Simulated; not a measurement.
# Sn2Cu4, a composed functional: a self-consistent calculation at fixed positions

Program: an electronic-structure code (development build), plane waves with its own PAW datasets. The cell is a known structure type with other elements put in, at an estimated volume. It was generated, and needn't be a real material.

## Input

Lengths are in Å, energies in eV and positions fractional. Keys for the starting density, mixing and convergence are left out.

```yaml
crystal:
  lattice:
    - [5.06464551, 0.0, 0.0]
    - [0.0, 5.06464551, 0.0]
    - [0.0, 0.0, 3.28927268]
  atoms:
    - { symbol: Sn, position: [0.0, 0.0, 0.0], spin: 0.0 }
    - { symbol: Sn, position: [0.5, 0.5, 0.5], spin: 0.0 }
    - { symbol: Cu, position: [0.30604, 0.30604, 0.0], spin: 1.0 }
    - { symbol: Cu, position: [0.19396, 0.80604, 0.5], spin: 1.0 }
    - { symbol: Cu, position: [0.69396, 0.69396, 0.0], spin: 1.0 }
    - { symbol: Cu, position: [0.80604, 0.19396, 0.5], spin: 1.0 }
kpoints:
  mp_grid: { grid: [2, 2, 3], shift: [0, 0, 0] }
magnetization:
  spin_polarized: true
scf:
  occupations: { method: cold, width: 0.0418 }
hamiltonian:
  pseudopotentials: { kind: paw }
  xc: { preset: r2scan0, exx: 0.277 }
basis:
  ecutwfc: 500
```

## Result

The hybrid ran on the mesh above. Its free energy and density were then corrected to a 4×4×6 mesh, by adding the change that an r2SCAN run showed between the two meshes.

- Free energy: -38579.7764 eV per cell, -6429.9627 eV per atom (its zero depends on the PAW datasets)
- Valence electrons: 104
- Spin: collinear
- Total spin moment of the cell: about 0.0 μB

Electrons near each atom are the smooth valence density's integral over a sphere (radii in Å: Sn 1.40, Cu 1.40). The spheres may overlap, only waves up to 11 Å⁻¹ are summed, and the values aren't ionic charges. The spin moments are the program's own, from other spheres that don't overlap.

| Atom | Electrons | Spin moment, μB |
|---|---|---|
| Sn 1 | 13.63 | 0.02 |
| Sn 2 | 13.63 | 0.03 |
| Cu 3 | 19.54 | 0.05 |
| Cu 4 | 19.55 | 0.04 |
| Cu 5 | 19.54 | 0.05 |
| Cu 6 | 19.55 | 0.04 |

Long-wave Fourier components of the smooth valence density, as its integral over the cell times exp(-iG·r), in electrons:

| h k l | d, Å | Re | Im |
|---|---|---|---|
| 1 1 0 | 3.581 | 26.2 | 0.00 |
| 1 -1 0 | 3.581 | 26.2 | 0.00 |
| 0 0 1 | 3.289 | 0.02 | 0.00 |
| 0 1 1 | 2.759 | -4.29 | 0.00 |
| 0 1 -1 | 2.759 | -4.29 | 0.00 |
| 1 0 1 | 2.759 | -4.27 | 0.00 |
| 1 0 -1 | 2.759 | -4.27 | 0.00 |
| 0 2 0 | 2.532 | -27.0 | 0.00 |
| 2 0 0 | 2.532 | -27.0 | 0.00 |
| 1 1 1 | 2.422 | -46.1 | 0.00 |
| 1 1 -1 | 2.422 | -46.1 | 0.00 |
| 1 -1 1 | 2.422 | 46.1 | 0.00 |
| 1 -1 -1 | 2.422 | 46.1 | 0.00 |
| 1 2 0 | 2.265 | 30.4 | 0.00 |

This state isn't known to be the ground state.
